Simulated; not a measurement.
# CuNiSb2, r2SCAN: a self-consistent calculation at fixed positions

Program: an electronic-structure code (development build), plane waves with its own PAW datasets. The cell is strained, with displaced atoms. It was generated, and needn't be a real material.

## Input

Lengths are in Å, energies in eV and positions fractional. Keys for the starting density, mixing and convergence are left out.

```yaml
crystal:
  lattice:
    - [3.959708, 0.030353, 0.012252]
    - [-1.953568, 3.376874, -0.019804]
    - [0.01554, -0.020033, 5.05113]
  atoms:
    - { symbol: Cu, position: [0.997574, 0.977344, 0.05833] }
    - { symbol: Ni, position: [0.066838, 0.034077, 0.47748] }
    - { symbol: Sb, position: [0.305162, 0.671737, 0.325298] }
    - { symbol: Sb, position: [0.637978, 0.271455, 0.709285] }
kpoints:
  mp_grid: { grid: [5, 5, 4], shift: [0.0, 0.0, 0.5] }
magnetization:
  spin_polarized: false
scf:
  occupations: { method: methfessel_paxton, width: 0.229 }
  lower_state_search: "off"
hamiltonian:
  pseudopotentials: { kind: paw }
  xc: r2scan
basis:
  ecutwfc: 500
```

## Result

- Free energy: -25473.1082 eV per cell, -6368.2770 eV per atom (its zero depends on the PAW datasets)
- Energy extrapolated to zero smearing: -25473.1089 eV per cell
- Valence electrons: 67
- k-points at the start of the run: 50
- Spin: not polarised

Electrons near each atom are the smooth valence density's integral over a sphere (radii in Å: Cu 1.40, Ni 1.38, Sb 1.40). The spheres may overlap, only waves up to 11 Å⁻¹ are summed, and the values aren't ionic charges.

| Atom | Electrons |
|---|---|
| Cu 1 | 18.83 |
| Ni 2 | 18.74 |
| Sb 3 | 13.61 |
| Sb 4 | 13.29 |

Long-wave Fourier components of the smooth valence density, as the integral over the cell of the density times exp(-iG·r), in electrons:

| h k l | d, Å | Re | Im |
|---|---|---|---|
| 0 0 1 | 5.051 | -8.58 | -7.52 |
| 1 0 0 | 3.443 | 19.0 | -7.48 |
| 1 -1 0 | 3.397 | 16.4 | -4.94 |
| 0 1 0 | 3.392 | 23.4 | -1.98 |
| 1 0 1 | 2.846 | -10.2 | -1.92 |
| 1 0 -1 | 2.843 | 18.0 | 17.2 |
| 1 -1 1 | 2.831 | 14.9 | -7.60 |
| 0 1 -1 | 2.826 | -12.7 | 7.88 |
| 1 -1 -1 | 2.806 | -6.33 | 7.08 |
| 0 1 1 | 2.805 | 17.3 | -1.04 |
| 0 0 2 | 2.526 | 10.8 | -3.03 |
| 1 0 2 | 2.038 | 30.6 | -9.53 |
| 1 -1 2 | 2.036 | 18.1 | -7.99 |
| 1 0 -2 | 2.035 | 14.2 | 0.00 |

This state isn't known to be the ground state. Spin polarisation was switched off, and a magnetic state may lie much lower.
